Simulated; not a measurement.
# P2Sr2Ag2, PBE: a self-consistent calculation at fixed positions

Program: an electronic-structure code (development build), plane waves with its own PAW datasets. The cell is disordered. It was generated, and needn't be a real material.

## Input

Lengths are in Å, energies in eV and positions fractional. Keys for the starting density, mixing and convergence are left out.

```yaml
crystal:
  lattice:
    - [4.950521, 1.306904, -1.33053]
    - [-0.606106, 4.057802, 1.354983]
    - [0.726825, 0.03994, 6.454777]
  atoms:
    - { symbol: P, position: [0.262783, 0.863039, 0.424181] }
    - { symbol: P, position: [0.145146, 0.190553, 0.064423] }
    - { symbol: Sr, position: [0.836369, 0.757571, 0.652944] }
    - { symbol: Sr, position: [0.559264, 0.45525, 0.2689] }
    - { symbol: Ag, position: [0.244587, 0.25533, 0.644176] }
    - { symbol: Ag, position: [0.678575, 0.106863, 0.954999] }
kpoints:
  mp_grid: { grid: [4, 5, 3], shift: [0.0, 0.0, 0.5] }
magnetization:
  spin_polarized: false
scf:
  occupations: { method: fermi_dirac, width: 0.0118 }
  lower_state_search: "off"
hamiltonian:
  pseudopotentials: { kind: paw }
  xc: pbe
basis:
  ecutwfc: 420
```

## Result

- Free energy: -23781.6735 eV per cell, -3963.6123 eV per atom (its zero depends on the PAW datasets)
- Energy extrapolated to zero smearing: -23781.6727 eV per cell
- Valence electrons: 68
- k-points at the start of the run: 31
- Spin: not polarised

Electrons near each atom are the smooth valence density's integral over a sphere (radii in Å: P 1.39, Sr 1.40, Ag 1.40). The spheres may overlap, only waves up to 11 Å⁻¹ are summed, and the values aren't ionic charges.

| Atom | Electrons |
|---|---|
| P 1 | 4.65 |
| P 2 | 4.44 |
| Sr 3 | 8.16 |
| Sr 4 | 8.18 |
| Ag 5 | 18.16 |
| Ag 6 | 18.15 |

Long-wave Fourier components of the smooth valence density, as the integral over the cell of the density times exp(-iG·r), in electrons:

| h k l | d, Å | Re | Im |
|---|---|---|---|
| 0 0 1 | 6.115 | 0.51 | 13.5 |
| 1 0 0 | 5.223 | -7.72 | 0.76 |
| 1 0 -1 | 4.322 | -9.52 | 13.2 |
| 0 1 0 | 4.110 | 8.58 | -20.4 |
| 0 1 1 | 4.035 | 19.0 | 0.32 |
| 1 0 1 | 3.694 | -2.01 | 24.5 |
| 1 1 0 | 3.344 | -9.27 | 12.3 |
| 1 -1 -1 | 3.250 | -15.7 | 1.65 |
| 1 1 1 | 3.139 | 2.97 | -7.26 |
| 1 -1 0 | 3.126 | 9.54 | 0.75 |
| 0 0 2 | 3.058 | 4.01 | -8.78 |
| 0 1 -1 | 3.009 | 2.62 | -11.3 |
| 0 1 2 | 2.922 | 7.80 | 0.75 |
| 1 0 -2 | 2.841 | 13.2 | 14.6 |

This state isn't known to be the ground state.
